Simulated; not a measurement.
# B2Cr2Nd, PBEsol: a self-consistent calculation at fixed positions

Program: an electronic-structure code (development build), plane waves with its own PAW datasets. The cell is a known structure type with other elements put in, at an estimated volume. It was generated, and needn't be a real material.

## Input

Lengths are in Å, energies in eV and positions fractional. Keys for the starting density, mixing and convergence are left out.

```yaml
crystal:
  lattice:
    - [0.0, 3.76123099, 0.0]
    - [3.76123099, 0.0, 0.0]
    - [1.8806155, 1.8806155, -5.08241294]
  atoms:
    - { symbol: B, position: [0.375, 0.375, 0.25] }
    - { symbol: B, position: [0.625, 0.625, 0.75] }
    - { symbol: Cr, position: [0.75, 0.25, 0.5] }
    - { symbol: Cr, position: [0.25, 0.75, 0.5] }
    - { symbol: Nd, position: [0.0, 0.0, 0.0] }
kpoints:
  mp_grid: { grid: [5, 5, 4], shift: [0.0, 0.0, 0.5] }
magnetization:
  spin_polarized: false
scf:
  occupations: { method: cold, width: 0.0357 }
  lower_state_search: "off"
hamiltonian:
  pseudopotentials: { kind: paw }
  xc: pbesol
basis:
  ecutwfc: 420
```

## Result

- Free energy: -14237.6502 eV per cell, -2847.5300 eV per atom (its zero depends on the PAW datasets)
- Energy extrapolated to zero smearing: -14237.6468 eV per cell
- Valence electrons: 48
- k-points at the start of the run: 30
- Spin: not polarised

Electrons near each atom are the smooth valence density's integral over a sphere (radii in Å: B 1.15, Cr 1.40, Nd 1.40). The spheres may overlap, only waves up to 11 Å⁻¹ are summed, and the values aren't ionic charges.

| Atom | Electrons |
|---|---|
| B 1 | 2.66 |
| B 2 | 2.66 |
| Cr 3 | 13.59 |
| Cr 4 | 13.59 |
| Nd 5 | 11.53 |

Long-wave Fourier components of the smooth valence density, as its integral over the cell times exp(-iG·r), in electrons:

| h k l | d, Å | Re | Im |
|---|---|---|---|
| 0 0 1 | 5.082 | -13.6 | 0.00 |
| 0 1 0 | 3.527 | 5.41 | 0.00 |
| 0 1 1 | 3.527 | 5.41 | 0.00 |
| 1 0 0 | 3.527 | 5.41 | 0.00 |
| 1 0 1 | 3.527 | 5.41 | 0.00 |
| 1 1 1 | 2.660 | -9.47 | 0.00 |
| 1 -1 0 | 2.660 | -9.47 | 0.00 |
| 0 0 2 | 2.541 | 19.5 | 0.00 |
| 0 1 2 | 2.517 | 6.41 | 0.00 |
| 0 1 -1 | 2.517 | 6.41 | 0.00 |
| 1 0 2 | 2.517 | 6.41 | 0.00 |
| 1 0 -1 | 2.517 | 6.41 | 0.00 |
| 1 1 0 | 2.357 | 19.8 | 0.00 |
| 1 1 2 | 2.357 | 19.8 | 0.00 |

This state isn't known to be the ground state.
